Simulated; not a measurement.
# Sm4Bi4, PBE: a self-consistent calculation at fixed positions

Program: an electronic-structure code (development build), plane waves with its own PAW datasets. The cell is strained, with displaced atoms. It was generated, and needn't be a real material.

## Input

Lengths are in Å, energies in eV and positions fractional. Keys for the starting density, mixing and convergence are left out.

```yaml
crystal:
  lattice:
    - [-3.160571, 3.159961, 6.331863]
    - [3.118728, -3.147159, 6.304541]
    - [3.107222, 3.121133, -0.00726]
  atoms:
    - { symbol: Sm, position: [0.994492, 0.010327, 0.999534] }
    - { symbol: Sm, position: [0.992793, 0.499747, 0.492917] }
    - { symbol: Sm, position: [0.505183, 0.001122, 0.500735] }
    - { symbol: Sm, position: [0.502159, 0.487318, 0.993312] }
    - { symbol: Bi, position: [0.244729, 0.263179, 0.999446] }
    - { symbol: Bi, position: [0.256669, 0.747954, 0.495884] }
    - { symbol: Bi, position: [0.738772, 0.255553, 0.499661] }
    - { symbol: Bi, position: [0.749387, 0.753444, 0.99644] }
kpoints:
  mp_grid: { grid: [3, 3, 4], shift: [0.5, 0.5, 0.0] }
magnetization:
  spin_polarized: false
scf:
  occupations: { method: fermi_dirac }
  lower_state_search: "off"
hamiltonian:
  pseudopotentials: { kind: paw }
  xc: pbe
basis:
  ecutwfc: 420
```

## Result

- Free energy: -82552.8799 eV per cell, -10319.1100 eV per atom (its zero depends on the PAW datasets)
- Energy extrapolated to zero smearing: -82551.2288 eV per cell
- Valence electrons: 124
- k-points at the start of the run: 19
- Spin: not polarised

Electrons near each atom are the smooth valence density's integral over a sphere (radii in Å: Sm 1.40, Bi 1.40). The spheres may overlap, only waves up to 11 Å⁻¹ are summed, and the values aren't ionic charges.

| Atom | Electrons |
|---|---|
| Sm 1 | 13.69 |
| Sm 2 | 13.72 |
| Sm 3 | 13.72 |
| Sm 4 | 13.75 |
| Bi 5 | 13.09 |
| Bi 6 | 13.05 |
| Bi 7 | 13.13 |
| Bi 8 | 13.08 |

Long-wave Fourier components of the smooth valence density, as its integral over the cell times exp(-iG·r), in electrons:

| h k l | d, Å | Re | Im |
|---|---|---|---|
| 1 0 0 | 7.297 | -1.13 | 1.76 |
| 0 1 0 | 7.255 | -1.45 | -2.10 |
| 1 1 0 | 6.318 | -0.01 | 1.34 |
| 1 -1 0 | 4.450 | -0.09 | 0.86 |
| 0 0 1 | 4.404 | 0.00 | 0.04 |
| 2 1 0 | 3.816 | -1.72 | -2.28 |
| 1 2 0 | 3.798 | 1.14 | -1.63 |
| 0 1 -1 | 3.774 | -0.22 | -1.51 |
| 1 0 1 | 3.773 | 1.00 | -1.23 |
| 1 0 -1 | 3.768 | 1.82 | 0.61 |
| 0 1 1 | 3.756 | -0.05 | -1.28 |
| 2 0 0 | 3.649 | 2.60 | -0.57 |
| 0 2 0 | 3.628 | 2.50 | 2.60 |
| 1 1 -1 | 3.619 | 2.57 | 0.67 |

This state isn't known to be the ground state.
